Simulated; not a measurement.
# Bi2Sb2O8, PBE: a self-consistent calculation at fixed positions

Program: an electronic-structure code (development build), plane waves with its own PAW datasets. The cell is a slab in vacuum. It was generated, and needn't be a real material.

## Input

Lengths are in Å, energies in eV and positions fractional. Keys for the starting density, mixing and convergence are left out.

```yaml
crystal:
  lattice:
    - [4.85904, 0.0, 0.0]
    - [1.993616, -6.960787, 0.0]
    - [0.0, 0.0, 13.424958]
  atoms:
    - { symbol: Bi, position: [0.603148, 0.861191, 0.276231] }
    - { symbol: Bi, position: [0.161466, 0.641926, 0.124876] }
    - { symbol: Sb, position: [0.889536, 0.247368, 0.193001] }
    - { symbol: Sb, position: [0.512517, 0.029377, 0.035239] }
    - { symbol: O, position: [0.803664, 0.073446, 0.274762] }
    - { symbol: O, position: [0.046069, 0.652431, 0.257048] }
    - { symbol: O, position: [0.937706, 0.449621, 0.113019] }
    - { symbol: O, position: [0.743654, 0.827424, 0.111324] }
    - { symbol: O, position: [0.181394, 0.265596, 0.299143] }
    - { symbol: O, position: [0.574465, 0.493407, 0.240598] }
    - { symbol: O, position: [0.563404, 0.228228, 0.093023] }
    - { symbol: O, position: [0.179259, 0.033436, 0.124964] }
kpoints:
  mp_grid: { grid: [4, 3, 1], shift: [0.0, 0.0, 0.0] }
magnetization:
  spin_polarized: false
scf:
  occupations: { method: fermi_dirac }
  lower_state_search: "off"
hamiltonian:
  pseudopotentials: { kind: paw }
  xc: pbe
basis:
  ecutwfc: 420
```

## Result

- Free energy: -42288.3685 eV per cell, -3524.0307 eV per atom (its zero depends on the PAW datasets)
- Energy extrapolated to zero smearing: -42288.2240 eV per cell
- Valence electrons: 108
- k-points at the start of the run: 7
- Spin: not polarised

Electrons near each atom are the smooth valence density's integral over a sphere (radii in Å: Bi 1.40, Sb 1.40, O 0.95). The spheres may overlap, only waves up to 11 Å⁻¹ are summed, and the values aren't ionic charges.

| Atom | Electrons |
|---|---|
| Bi 1 | 12.68 |
| Bi 2 | 13.30 |
| Sb 3 | 14.08 |
| Sb 4 | 14.15 |
| O 5 | 5.83 |
| O 6 | 5.71 |
| O 7 | 5.78 |
| O 8 | 5.82 |
| O 9 | 5.40 |
| O 10 | 5.45 |
| O 11 | 5.90 |
| O 12 | 5.73 |

Long-wave Fourier components of the smooth valence density, as its integral over the cell times exp(-iG·r), in electrons:

| h k l | d, Å | Re | Im |
|---|---|---|---|
| 0 0 1 | 13.425 | 42.4 | -79.6 |
| 0 1 0 | 6.961 | 12.3 | -3.28 |
| 0 0 2 | 6.713 | -27.4 | -40.1 |
| 0 1 1 | 6.179 | 5.59 | -5.75 |
| 0 1 -1 | 6.179 | 8.86 | 0.81 |
| 0 1 2 | 4.832 | 5.58 | 2.04 |
| 0 1 -2 | 4.832 | 9.63 | -2.81 |
| 1 0 0 | 4.671 | 0.86 | 11.1 |
| 1 1 0 | 4.493 | -14.7 | 5.83 |
| 0 0 3 | 4.475 | -7.03 | 0.42 |
| 1 0 1 | 4.412 | 7.30 | -6.63 |
| 1 0 -1 | 4.412 | -13.5 | 8.26 |
| 1 1 1 | 4.261 | -6.39 | 11.5 |
| 1 1 -1 | 4.261 | -8.07 | 1.47 |

This state isn't known to be the ground state.
